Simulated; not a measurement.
# Eu2Bi6P5, a composed functional: a self-consistent calculation at fixed positions

Program: an electronic-structure code (development build), plane waves with its own PAW datasets. The cell is a known structure type with other elements put in, at an estimated volume. It was generated, and needn't be a real material.

## Input

Lengths are in Å, energies in eV and positions fractional. Keys for the starting density, mixing and convergence are left out.

```yaml
crystal:
  lattice:
    - [0.0, 4.659039, 0.0]
    - [4.659039, 0.0, 0.0]
    - [2.32952, 2.32952, -14.07214]
  atoms:
    - { symbol: Eu, position: [0.35104, 0.35104, 0.29792] }
    - { symbol: Eu, position: [0.64896, 0.64896, 0.70208] }
    - { symbol: Bi, position: [0.05232, 0.55232, 0.89536] }
    - { symbol: Bi, position: [0.55232, 0.05232, 0.89536] }
    - { symbol: Bi, position: [0.94768, 0.44768, 0.10464] }
    - { symbol: Bi, position: [0.44768, 0.94768, 0.10464] }
    - { symbol: Bi, position: [0.75, 0.25, 0.5] }
    - { symbol: Bi, position: [0.25, 0.75, 0.5] }
    - { symbol: P, position: [0.5, 0.5, 0.0] }
    - { symbol: P, position: [0.1057, 0.1057, 0.7886] }
    - { symbol: P, position: [0.8943, 0.8943, 0.2114] }
    - { symbol: P, position: [0.1971, 0.1971, 0.6058] }
    - { symbol: P, position: [0.8029, 0.8029, 0.3942] }
kpoints:
  mp_grid: { grid: [4, 4, 2], shift: [0.0, 0.0, 0.0] }
magnetization:
  spin_polarized: false
scf:
  occupations: { method: fermi_dirac }
  lower_state_search: "off"
hamiltonian:
  pseudopotentials: { kind: paw }
  xc: { exchange: rpw86, correlation: none }
basis:
  ecutwfc: 420
```

## Result

- Free energy: -95256.9401 eV per cell, -7327.4569 eV per atom (its zero depends on the PAW datasets)
- Energy extrapolated to zero smearing: -95256.5390 eV per cell
- Valence electrons: 149
- k-points at the start of the run: 14
- Spin: not polarised

Electrons near each atom are the smooth valence density's integral over a sphere (radii in Å: Eu 1.40, Bi 1.40, P 1.39). The spheres may overlap, only waves up to 11 Å⁻¹ are summed, and the values aren't ionic charges.

| Atom | Electrons |
|---|---|
| Eu 1 | 14.73 |
| Eu 2 | 14.73 |
| Bi 3 | 13.02 |
| Bi 4 | 13.02 |
| Bi 5 | 13.02 |
| Bi 6 | 13.02 |
| Bi 7 | 12.96 |
| Bi 8 | 12.96 |
| P 9 | 4.79 |
| P 10 | 4.54 |
| P 11 | 4.54 |
| P 12 | 4.52 |
| P 13 | 4.52 |

Long-wave Fourier components of the smooth valence density, as its integral over the cell times exp(-iG·r), in electrons:

| h k l | d, Å | Re | Im |
|---|---|---|---|
| 0 0 1 | 14.072 | 6.68 | 0.00 |
| 0 0 2 | 7.036 | 13.6 | 0.00 |
| 0 0 3 | 4.691 | -18.0 | 0.00 |
| 0 1 0 | 4.596 | -11.1 | 0.00 |
| 0 1 1 | 4.596 | -11.1 | 0.00 |
| 1 0 0 | 4.596 | -11.1 | 0.00 |
| 1 0 1 | 4.596 | -11.1 | 0.00 |
| 0 1 2 | 4.173 | 12.4 | 0.00 |
| 1 0 2 | 4.173 | 12.4 | 0.00 |
| 0 1 -1 | 4.173 | 12.4 | 0.00 |
| 1 0 -1 | 4.173 | 12.4 | 0.00 |
| 0 1 3 | 3.589 | -1.77 | 0.00 |
| 1 0 3 | 3.589 | -1.77 | 0.00 |
| 0 1 -2 | 3.589 | -1.76 | 0.00 |

This state isn't known to be the ground state.
